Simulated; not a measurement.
# CoS4W2, HSE06: a self-consistent calculation at fixed positions

Program: an electronic-structure code (development build), plane waves with its own PAW datasets. The cell is a known structure type with other elements put in, at an estimated volume. It was generated, and needn't be a real material.

## Input

Lengths are in Å, energies in eV and positions fractional. Keys for the starting density, mixing and convergence are left out.

```yaml
crystal:
  lattice:
    - [0.0, 3.316364, 0.0]
    - [3.739062, -1.658182, 5.224129]
    - [2.885065, 0.0, -5.224129]
  atoms:
    - { symbol: Co, position: [0.0, 0.0, 0.0] }
    - { symbol: S, position: [0.3622, 0.7244, 0.0228] }
    - { symbol: S, position: [0.6378, 0.2756, 0.9772] }
    - { symbol: S, position: [0.1045, 0.209, 0.4411] }
    - { symbol: S, position: [0.8955, 0.791, 0.5589] }
    - { symbol: W, position: [0.2569, 0.5138, 0.3095] }
    - { symbol: W, position: [0.7431, 0.4862, 0.6905] }
kpoints:
  mp_grid: { grid: [4, 2, 2], shift: [0, 0, 0] }
magnetization:
  spin_polarized: false
scf:
  occupations: { method: fermi_dirac }
hamiltonian:
  pseudopotentials: { kind: paw }
  xc: hse06
basis:
  ecutwfc: 420
```

## Result

The hybrid ran on the mesh above. Its free energy and density were then corrected to a 6×3×4 mesh, by adding the change that a PBE run showed between the two meshes.

- Free energy: -29508.8284 eV per cell, -4215.5469 eV per atom (its zero depends on the PAW datasets)
- Valence electrons: 69
- k-points at the start of the run: 12
- Spin: not polarised

Electrons near each atom are the smooth valence density's integral over a sphere (radii in Å: Co 1.39, S 1.32, W 1.40). The spheres may overlap, only waves up to 11 Å⁻¹ are summed, and the values aren't ionic charges.

| Atom | Electrons |
|---|---|
| Co 1 | 16.62 |
| S 2 | 5.50 |
| S 3 | 5.50 |
| S 4 | 5.61 |
| S 5 | 5.61 |
| W 6 | 12.53 |
| W 7 | 12.53 |

Long-wave Fourier components of the smooth valence density, as its integral over the cell times exp(-iG·r), in electrons:

| h k l | d, Å | Re | Im |
|---|---|---|---|
| 0 1 0 | 5.799 | -6.51 | 0.00 |
| 0 0 1 | 5.387 | 7.54 | 0.00 |
| 0 1 -1 | 5.224 | 19.8 | 0.00 |
| 0 1 1 | 3.301 | 16.7 | 0.00 |
| 0 2 -1 | 3.189 | 10.3 | 0.00 |
| 1 0 0 | 3.189 | 13.1 | 0.00 |
| 1 -1 0 | 3.189 | 13.1 | 0.00 |
| 0 1 -2 | 2.982 | 19.2 | 0.00 |
| 0 2 0 | 2.899 | 17.3 | 0.00 |
| 1 0 -1 | 2.898 | 20.5 | 0.00 |
| 1 -1 1 | 2.898 | 20.5 | 0.00 |
| 0 0 2 | 2.693 | 9.83 | 0.00 |
| 0 2 -2 | 2.612 | -5.45 | 0.00 |
| 1 0 1 | 2.612 | -6.18 | 0.00 |

This state isn't known to be the ground state.
